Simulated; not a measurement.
# Ti4C2S2, r2SCAN +U: a self-consistent calculation at fixed positions

Program: an electronic-structure code (development build), plane waves with its own PAW datasets. The cell is strained, with displaced atoms. It was generated, and needn't be a real material.

## Input

Lengths are in Å, energies in eV and positions fractional. Keys for the starting density, mixing and convergence are left out.

```yaml
crystal:
  lattice:
    - [1.58678, 2.712828, -0.046918]
    - [-1.650766, 2.74977, -0.038719]
    - [-0.028607, -0.17251, 11.224493]
  atoms:
    - { symbol: Ti, position: [0.336056, 0.279749, 0.10778], spin: 1.0 }
    - { symbol: Ti, position: [0.647194, 0.663958, 0.596846], spin: 1.0 }
    - { symbol: Ti, position: [0.345407, 0.335251, 0.399738], spin: 1.0 }
    - { symbol: Ti, position: [0.62752, 0.672995, 0.900296], spin: 1.0 }
    - { symbol: C, position: [0.054457, 0.999676, 0.004544], spin: 0.0 }
    - { symbol: C, position: [0.95919, 0.050414, 0.499588], spin: 0.0 }
    - { symbol: S, position: [0.644748, 0.617895, 0.264921], spin: 0.0 }
    - { symbol: S, position: [0.32879, 0.336147, 0.747702], spin: 0.0 }
kpoints:
  mp_grid: { grid: [6, 6, 2], shift: [0.0, 0.5, 0.0] }
magnetization:
  spin_polarized: true
scf:
  occupations: { method: methfessel_paxton, width: 0.0248 }
hamiltonian:
  pseudopotentials: { kind: paw }
  xc: r2scan
  hubbard:
    projectors: all-electron-ortho-atomic
    sites: [{ species: Ti, l: d, u_eff: 6.65 }]
basis:
  ecutwfc: 500
```

## Result

- Free energy: -12319.6800 eV per cell, -1539.9600 eV per atom (its zero depends on the PAW datasets)
- Energy extrapolated to zero smearing: -12319.6800 eV per cell
- Valence electrons: 68
- k-points at the start of the run: 36
- Spin: collinear
- Total spin moment of the cell: about 4.0 μB

Electrons near each atom are the smooth valence density's integral over a sphere (radii in Å: Ti 1.40, C 1.06, S 1.32). The spheres may overlap, only waves up to 11 Å⁻¹ are summed, and the values aren't ionic charges. The spin moments are the program's own, from other spheres that don't overlap.

| Atom | Electrons | Spin moment, μB |
|---|---|---|
| Ti 1 | 11.28 | 0.72 |
| Ti 2 | 11.29 | 0.77 |
| Ti 3 | 11.50 | 0.69 |
| Ti 4 | 11.19 | 0.71 |
| C 5 | 4.17 | -0.10 |
| C 6 | 4.17 | -0.11 |
| S 7 | 5.87 | -0.02 |
| S 8 | 5.78 | -0.02 |

Long-wave Fourier components of the smooth valence density, as its integral over the cell times exp(-iG·r), in electrons:

| h k l | d, Å | Re | Im |
|---|---|---|---|
| 0 0 1 | 11.220 | -1.08 | -0.76 |
| 0 0 2 | 5.610 | 9.65 | 0.45 |
| 0 0 3 | 3.740 | -0.36 | 0.14 |
| 0 1 0 | 2.813 | -9.89 | -1.95 |
| 0 0 4 | 2.805 | -13.1 | -0.30 |
| 1 0 0 | 2.756 | -14.1 | -1.53 |
| 0 1 -1 | 2.736 | 13.3 | 0.79 |
| 1 1 0 | 2.730 | -9.24 | -3.33 |
| 0 1 1 | 2.721 | -8.36 | -0.41 |
| 1 0 -1 | 2.689 | 8.89 | -1.63 |
| 1 1 -1 | 2.672 | -10.7 | -3.05 |
| 1 0 1 | 2.664 | -8.91 | -2.41 |
| 1 1 1 | 2.634 | 7.91 | -0.72 |
| 0 1 -2 | 2.526 | 4.45 | 2.35 |

This state isn't known to be the ground state.
